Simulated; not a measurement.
# Pb2Cl2F2H2, PBE: a self-consistent calculation at fixed positions

Program: an electronic-structure code (development build), plane waves with its own PAW datasets. The cell is a known structure type with other elements put in, then strained and with its atoms displaced. It was generated, and needn't be a real material.

## Input

Lengths are in Å, energies in eV and positions fractional. Keys for the starting density, mixing and convergence are left out.

```yaml
crystal:
  lattice:
    - [-0.008734, 4.096557, -0.014641]
    - [5.489796, -2.060123, 0.153929]
    - [-2.32041, 2.076408, -6.654147]
  atoms:
    - { symbol: Pb, position: [0.166387, 0.102351, 0.763774] }
    - { symbol: Pb, position: [0.825378, 0.901669, 0.245714] }
    - { symbol: Cl, position: [0.434559, 0.676492, 0.808403] }
    - { symbol: Cl, position: [0.568981, 0.325707, 0.189219] }
    - { symbol: F, position: [0.203634, 0.803671, 0.401205] }
    - { symbol: F, position: [0.801531, 0.195757, 0.589104] }
    - { symbol: H, position: [0.109598, 0.626987, 0.409272] }
    - { symbol: H, position: [0.886183, 0.373725, 0.590629] }
kpoints:
  mp_grid: { grid: [5, 4, 3], shift: [0.0, 0.0, 0.5] }
magnetization:
  spin_polarized: false
scf:
  occupations: { method: fermi_dirac }
  lower_state_search: "off"
hamiltonian:
  pseudopotentials: { kind: paw }
  xc: pbe
basis:
  ecutwfc: 420
```

## Result

- Free energy: -27619.9119 eV per cell, -3452.4890 eV per atom (its zero depends on the PAW datasets)
- Energy extrapolated to zero smearing: -27619.8558 eV per cell
- Valence electrons: 58
- k-points at the start of the run: 31
- Spin: not polarised

Electrons near each atom are the smooth valence density's integral over a sphere (radii in Å: Pb 1.40, Cl 1.28, F 0.96, H 0.66). The spheres may overlap, only waves up to 11 Å⁻¹ are summed, and the values aren't ionic charges.

| Atom | Electrons |
|---|---|
| Pb 1 | 11.84 |
| Pb 2 | 11.85 |
| Cl 3 | 6.15 |
| Cl 4 | 6.15 |
| F 5 | 6.82 |
| F 6 | 6.83 |
| H 7 | 0.94 |
| H 8 | 0.99 |

Long-wave Fourier components of the smooth valence density, as its integral over the cell times exp(-iG·r), in electrons:

| h k l | d, Å | Re | Im |
|---|---|---|---|
| 0 0 1 | 6.582 | -6.46 | -0.33 |
| 0 1 0 | 5.132 | 15.6 | -0.17 |
| 0 1 -1 | 4.995 | -14.0 | -0.03 |
| 1 -1 1 | 3.799 | 5.10 | 0.12 |
| 1 0 0 | 3.781 | 4.81 | 0.27 |
| 1 0 1 | 3.537 | 5.90 | -0.21 |
| 1 -1 0 | 3.529 | 5.68 | 0.74 |
| 0 1 1 | 3.492 | 6.33 | -0.38 |
| 0 1 -2 | 3.364 | 5.00 | -1.49 |
| 0 0 2 | 3.291 | -17.2 | 1.12 |
| 1 -1 2 | 3.094 | -15.8 | 0.32 |
| 1 0 -1 | 3.069 | -15.3 | -0.75 |
| 0 2 -1 | 2.742 | -15.0 | -0.01 |
| 1 -2 1 | 2.726 | 13.1 | 0.11 |

This state isn't known to be the ground state.
